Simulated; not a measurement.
# Ta2C, PBE: a self-consistent calculation at fixed positions

Program: an electronic-structure code (development build), plane waves with its own PAW datasets. The cell matches entry 8101059 of the Crystallography Open Database, at 0.995 times its volume per atom.

## Input

Lengths are in Å, energies in eV and positions fractional. Keys for the starting density, mixing and convergence are left out.

```yaml
crystal:
  lattice:
    - [3.100978, 0.0, 0.0]
    - [-1.550489, 2.685527, 0.0]
    - [0.0, 0.0, 4.938561]
  atoms:
    - { symbol: Ta, position: [0.3333, 0.6667, 0.25201] }
    - { symbol: Ta, position: [0.6667, 0.3333, 0.74799] }
    - { symbol: C, position: [0.0, 0.0, 0.0] }
kpoints:
  mp_grid: { grid: [7, 7, 4], shift: [0.0, 0.0, 0.5] }
magnetization:
  spin_polarized: false
scf:
  occupations: { method: methfessel_paxton, width: 0.0651 }
  lower_state_search: "off"
hamiltonian:
  pseudopotentials: { kind: paw }
  xc: pbe
basis:
  ecutwfc: 420
```

## Result

- Free energy: -20117.2773 eV per cell, -6705.7591 eV per atom (its zero depends on the PAW datasets)
- Energy extrapolated to zero smearing: -20117.2772 eV per cell
- Valence electrons: 30
- k-points at the start of the run: 56
- Spin: not polarised

Electrons near each atom are the smooth valence density's integral over a sphere (radii in Å: Ta 1.40, C 1.06). The spheres may overlap, only waves up to 11 Å⁻¹ are summed, and the values aren't ionic charges.

| Atom | Electrons |
|---|---|
| Ta 1 | 11.45 |
| Ta 2 | 11.45 |
| C 3 | 4.18 |

Long-wave Fourier components of the smooth valence density, as its integral over the cell times exp(-iG·r), in electrons:

| h k l | d, Å | Re | Im |
|---|---|---|---|
| 0 0 1 | 4.939 | 2.98 | 0.00 |
| 1 0 0 | 2.686 | -3.58 | 0.00 |
| 0 1 0 | 2.686 | -3.58 | 0.00 |
| 1 -1 0 | 2.686 | -3.59 | 0.00 |
| 0 0 2 | 2.469 | -8.07 | 0.00 |
| 1 0 1 | 2.359 | -6.24 | 0.00 |
| 1 0 -1 | 2.359 | 9.83 | 0.00 |
| 0 1 1 | 2.359 | 9.83 | 0.00 |
| 0 1 -1 | 2.359 | -6.24 | 0.00 |
| 1 -1 1 | 2.359 | 9.83 | 0.00 |
| 1 -1 -1 | 2.359 | -6.24 | 0.00 |
| 1 0 2 | 1.818 | 3.76 | 0.00 |
| 1 0 -2 | 1.818 | 3.71 | 0.00 |
| 0 1 2 | 1.818 | 3.71 | 0.00 |

This state isn't known to be the ground state.
